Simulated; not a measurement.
# RhTe6O2, r2SCAN0: a self-consistent calculation at fixed positions

Program: an electronic-structure code (development build), plane waves with its own PAW datasets. The cell is a known structure type with other elements put in, then strained and with its atoms displaced. It was generated, and needn't be a real material.

## Input

Lengths are in Å, energies in eV and positions fractional. Keys for the starting density, mixing and convergence are left out.

```yaml
crystal:
  lattice:
    - [6.847391, -0.050535, 0.002536]
    - [1.411857, 6.528225, 0.151088]
    - [0.03392, 1.486012, 6.746987]
  atoms:
    - { symbol: Rh, position: [0.97765, 0.015176, 0.986343] }
    - { symbol: Te, position: [0.088724, 0.229209, 0.688084] }
    - { symbol: Te, position: [0.900064, 0.749873, 0.321699] }
    - { symbol: O, position: [0.557326, 0.587851, 0.540192] }
    - { symbol: O, position: [0.469225, 0.402026, 0.462286] }
    - { symbol: Te, position: [0.226965, 0.679671, 0.889669] }
    - { symbol: Te, position: [0.785741, 0.30462, 0.111998] }
    - { symbol: Te, position: [0.293091, 0.060965, 0.211888] }
    - { symbol: Te, position: [0.719096, 0.957867, 0.793023] }
kpoints:
  mp_grid: { grid: [2, 2, 2], shift: [0, 0, 0] }
magnetization:
  spin_polarized: false
scf:
  occupations: { method: fermi_dirac, width: 0.1243 }
hamiltonian:
  pseudopotentials: { kind: paw }
  xc: r2scan0
basis:
  ecutwfc: 500
```

## Result

The hybrid ran on the mesh above. Its free energy and density were then corrected to a 3×3×3 mesh, by adding the change that an r2SCAN run showed between the two meshes.

- Free energy: -49504.3515 eV per cell, -5500.4835 eV per atom (its zero depends on the PAW datasets)
- Valence electrons: 125
- k-points at the start of the run: 8
- Spin: not polarised

Electrons near each atom are the smooth valence density's integral over a sphere (radii in Å: Rh 1.40, Te 1.40, O 0.95). The spheres may overlap, only waves up to 11 Å⁻¹ are summed, and the values aren't ionic charges.

| Atom | Electrons |
|---|---|
| Rh 1 | 16.80 |
| Te 2 | 13.89 |
| Te 3 | 13.78 |
| O 4 | 5.27 |
| O 5 | 5.28 |
| Te 6 | 13.79 |
| Te 7 | 13.89 |
| Te 8 | 13.80 |
| Te 9 | 13.94 |

Long-wave Fourier components of the smooth valence density, as its integral over the cell times exp(-iG·r), in electrons:

| h k l | d, Å | Re | Im |
|---|---|---|---|
| 0 0 1 | 6.711 | 21.3 | 1.47 |
| 1 0 0 | 6.696 | 26.1 | 3.83 |
| 0 1 0 | 6.353 | 23.0 | -3.66 |
| 0 1 1 | 5.282 | 20.0 | -0.05 |
| 1 1 0 | 5.181 | 16.7 | 0.52 |
| 1 0 -1 | 4.854 | 13.5 | -1.57 |
| 1 0 1 | 4.634 | 21.3 | 2.75 |
| 1 1 1 | 4.456 | 16.8 | 6.38 |
| 1 -1 0 | 4.192 | 16.2 | 3.67 |
| 0 1 -1 | 4.148 | 20.6 | -4.31 |
| 1 -1 -1 | 3.895 | 23.1 | 4.82 |
| 1 1 -1 | 3.820 | 28.8 | -2.81 |
| 0 0 2 | 3.356 | -8.04 | 3.23 |
| 2 0 0 | 3.348 | -10.4 | 5.44 |

This state isn't known to be the ground state.
